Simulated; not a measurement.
# Cl4Cd2, r2SCAN: a self-consistent calculation at fixed positions

Program: an electronic-structure code (development build), plane waves with its own PAW datasets. The cell is a crystal's, with a point defect. It was generated, and needn't be a real material. It carries a charge of -2 e.

## Input

Lengths are in Å, energies in eV and positions fractional. Keys for the starting density, mixing and convergence are left out.

```yaml
crystal:
  lattice:
    - [5.673254, 3.296206, 0.030549]
    - [-1.87612, 3.270287, 0.007516]
    - [-1.866193, 1.108946, 5.638972]
  atoms:
    - { symbol: Cl, position: [0.991523, 0.981629, 0.983444] }
    - { symbol: Cd, position: [0.52283, 0.479307, 0.994818] }
    - { symbol: Cl, position: [0.16866, 0.675222, 0.739133] }
    - { symbol: Cd, position: [0.586986, 0.110408, 0.729863] }
    - { symbol: Cl, position: [0.382038, 0.905029, 0.193215] }
    - { symbol: Cl, position: [0.877066, 0.31261, 0.259227] }
kpoints:
  mp_grid: { grid: [3, 5, 3], shift: [0.0, 0.5, 0.5] }
magnetization:
  spin_polarized: false
scf:
  occupations: { method: fermi_dirac, width: 0.0145 }
  lower_state_search: "off"
hamiltonian:
  pseudopotentials: { kind: paw }
  xc: r2scan
total_charge: -2
basis:
  ecutwfc: 500
```

## Result

- Free energy: -20857.1040 eV per cell, -3476.1840 eV per atom (its zero depends on the PAW datasets)
- Energy extrapolated to zero smearing: -20857.1038 eV per cell
- Valence electrons: 70
- k-points at the start of the run: 23
- Spin: not polarised

Electrons near each atom are the smooth valence density's integral over a sphere (radii in Å: Cl 1.28, Cd 1.40). The spheres may overlap, only waves up to 11 Å⁻¹ are summed, and the values aren't ionic charges.

| Atom | Electrons |
|---|---|
| Cl 1 | 6.41 |
| Cd 2 | 19.14 |
| Cl 3 | 6.36 |
| Cd 4 | 18.96 |
| Cl 5 | 6.42 |
| Cl 6 | 6.34 |

Long-wave Fourier components of the smooth valence density, as the integral over the cell of the density times exp(-iG·r), in electrons:

| h k l | d, Å | Re | Im |
|---|---|---|---|
| 1 0 0 | 6.452 | -24.2 | 7.19 |
| 0 0 1 | 5.640 | 22.4 | 13.3 |
| 1 0 -1 | 4.689 | -7.54 | 12.2 |
| 1 0 1 | 3.909 | -14.1 | -10.6 |
| 0 1 1 | 3.580 | -6.49 | 8.14 |
| 0 1 0 | 3.571 | 0.99 | -8.53 |
| 2 0 0 | 3.226 | 22.3 | -11.6 |
| 1 1 0 | 3.212 | 16.0 | 9.52 |
| 1 -1 -1 | 3.201 | 15.0 | 5.51 |
| 1 1 1 | 3.064 | -5.29 | -4.46 |
| 2 0 -1 | 3.049 | -6.06 | -5.51 |
| 1 -1 0 | 3.044 | -7.26 | -5.02 |
| 0 0 2 | 2.820 | -5.40 | -3.69 |
| 1 0 -2 | 2.775 | -0.14 | -6.42 |

This state isn't known to be the ground state.
